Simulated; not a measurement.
# Se2K2Cu2, a composed functional: a self-consistent calculation at fixed positions

Program: an electronic-structure code (development build), plane waves with its own PAW datasets. The cell is strained, with displaced atoms. It was generated, and needn't be a real material.

## Input

Lengths are in Å, energies in eV and positions fractional. Keys for the starting density, mixing and convergence are left out.

```yaml
crystal:
  lattice:
    - [4.301422, 0.052103, -0.065141]
    - [-2.105588, 3.60384, 0.05486]
    - [-0.14867, 0.058741, 9.156924]
  atoms:
    - { symbol: Se, position: [0.324276, 0.668063, 0.242556] }
    - { symbol: Se, position: [0.637682, 0.310506, 0.748395] }
    - { symbol: K, position: [0.987182, 3.0e-05, 0.000768] }
    - { symbol: K, position: [0.994656, 0.020633, 0.503241] }
    - { symbol: Cu, position: [0.30851, 0.625938, 0.735194] }
    - { symbol: Cu, position: [0.698213, 0.328542, 0.239335] }
kpoints:
  mp_grid: { grid: [4, 4, 1], shift: [0, 0, 0] }
magnetization:
  spin_polarized: false
scf:
  occupations: { method: gaussian, width: 0.0472 }
hamiltonian:
  pseudopotentials: { kind: paw }
  xc: { preset: r2scan0, exx: 0.064 }
basis:
  ecutwfc: 500
```

## Result

The hybrid ran on the mesh above. Its free energy and density were then corrected to a 5×5×2 mesh, by adding the change that an r2SCAN run showed between the two meshes.

- Free energy: -27306.9098 eV per cell, -4551.1516 eV per atom (its zero depends on the PAW datasets)
- Valence electrons: 88
- k-points at the start of the run: 10
- Spin: not polarised

Electrons near each atom are the smooth valence density's integral over a sphere (radii in Å: Se 1.40, K 1.40, Cu 1.40). The spheres may overlap, only waves up to 11 Å⁻¹ are summed, and the values aren't ionic charges.

| Atom | Electrons |
|---|---|
| Se 1 | 15.16 |
| Se 2 | 15.16 |
| K 3 | 7.87 |
| K 4 | 7.87 |
| Cu 5 | 18.50 |
| Cu 6 | 18.51 |

Long-wave Fourier components of the smooth valence density, as the integral over the cell of the density times exp(-iG·r), in electrons:

| h k l | d, Å | Re | Im |
|---|---|---|---|
| 0 0 1 | 9.153 | 0.09 | 0.10 |
| 0 0 2 | 4.577 | -46.6 | -7.22 |
| 1 0 0 | 3.740 | -12.5 | -0.73 |
| 1 -1 0 | 3.659 | -18.1 | 3.65 |
| 0 1 0 | 3.629 | -17.4 | -4.14 |
| 1 0 -1 | 3.487 | -9.26 | 4.92 |
| 1 -1 -1 | 3.438 | 4.57 | -7.32 |
| 1 0 1 | 3.437 | 9.28 | -0.90 |
| 0 1 1 | 3.389 | -2.81 | -2.59 |
| 1 -1 1 | 3.359 | -5.26 | 3.37 |
| 0 1 -1 | 3.358 | 3.52 | 1.37 |
| 0 0 3 | 3.051 | -0.06 | 0.41 |
| 1 0 -2 | 2.926 | 32.6 | -0.30 |
| 1 -1 -2 | 2.906 | 34.5 | -3.51 |

This state isn't known to be the ground state.
